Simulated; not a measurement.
# B8Ir6Sc2, r2SCAN: a self-consistent calculation at fixed positions

Program: an electronic-structure code (development build), plane waves with its own PAW datasets. The cell is disordered. It was generated, and needn't be a real material.

## Input

Lengths are in Å, energies in eV and positions fractional. Keys for the starting density, mixing and convergence are left out.

```yaml
crystal:
  lattice:
    - [5.097049, -0.617931, 0.040158]
    - [0.718371, 5.761158, 0.919394]
    - [-0.643941, -0.560758, 6.331849]
  atoms:
    - { symbol: B, position: [0.095314, 0.659013, 0.999987] }
    - { symbol: B, position: [0.499403, 0.54342, 0.945626] }
    - { symbol: B, position: [0.193223, 0.484372, 0.787067] }
    - { symbol: B, position: [0.823352, 0.796488, 0.604467] }
    - { symbol: B, position: [0.770132, 0.756423, 0.885845] }
    - { symbol: B, position: [0.775954, 0.018525, 0.390791] }
    - { symbol: Ir, position: [0.485854, 0.01878, 0.62685] }
    - { symbol: Ir, position: [0.089732, 0.285609, 0.389191] }
    - { symbol: Ir, position: [0.422532, 0.898497, 0.008214] }
    - { symbol: Ir, position: [0.257785, 0.672921, 0.487999] }
    - { symbol: Ir, position: [0.971604, 0.022311, 0.095562] }
    - { symbol: Ir, position: [0.504827, 0.252975, 0.202035] }
    - { symbol: Sc, position: [0.761542, 0.642476, 0.270906] }
    - { symbol: Sc, position: [0.749404, 0.40764, 0.682875] }
    - { symbol: B, position: [0.137095, 0.184356, 0.725942] }
    - { symbol: B, position: [0.129854, 0.870298, 0.745693] }
kpoints:
  mp_grid: { grid: [4, 3, 3], shift: [0.5, 0.5, 0.5] }
magnetization:
  spin_polarized: false
scf:
  occupations: { method: fermi_dirac, width: 0.0161 }
  lower_state_search: "off"
hamiltonian:
  pseudopotentials: { kind: paw }
  xc: r2scan
basis:
  ecutwfc: 500
```

## Result

- Free energy: -77221.9189 eV per cell, -4826.3699 eV per atom (its zero depends on the PAW datasets)
- Energy extrapolated to zero smearing: -77221.9163 eV per cell
- Valence electrons: 148
- k-points at the start of the run: 18
- Spin: not polarised

Electrons near each atom are the smooth valence density's integral over a sphere (radii in Å: B 1.15, Ir 1.40, Sc 1.40). The spheres may overlap, only waves up to 11 Å⁻¹ are summed, and the values aren't ionic charges.

| Atom | Electrons |
|---|---|
| B 1 | 2.95 |
| B 2 | 2.99 |
| B 3 | 3.03 |
| B 4 | 3.22 |
| B 5 | 3.16 |
| B 6 | 3.09 |
| Ir 7 | 16.45 |
| Ir 8 | 16.29 |
| Ir 9 | 16.54 |
| Ir 10 | 16.16 |
| Ir 11 | 16.18 |
| Ir 12 | 16.11 |
| Sc 13 | 10.02 |
| Sc 14 | 9.84 |
| B 15 | 3.01 |
| B 16 | 3.24 |

Long-wave Fourier components of the smooth valence density, as its integral over the cell times exp(-iG·r), in electrons:

| h k l | d, Å | Re | Im |
|---|---|---|---|
| 0 0 1 | 6.357 | -7.35 | -14.4 |
| 0 1 0 | 5.868 | 16.6 | -2.39 |
| 1 0 0 | 5.117 | -9.64 | -8.92 |
| 0 1 1 | 4.441 | 6.94 | 6.76 |
| 0 1 -1 | 4.194 | 28.7 | 3.64 |
| 1 0 -1 | 4.157 | -5.75 | 15.5 |
| 1 1 0 | 3.875 | -5.03 | -7.42 |
| 1 -1 0 | 3.839 | -12.3 | -1.28 |
| 1 0 1 | 3.835 | -3.46 | -0.06 |
| 1 -1 -1 | 3.441 | 11.0 | 11.0 |
| 1 1 -1 | 3.345 | 1.19 | -0.14 |
| 1 1 1 | 3.273 | 14.9 | -4.71 |
| 0 0 2 | 3.179 | 6.10 | -16.2 |
| 1 -1 1 | 3.151 | 13.0 | -26.9 |

This state isn't known to be the ground state.
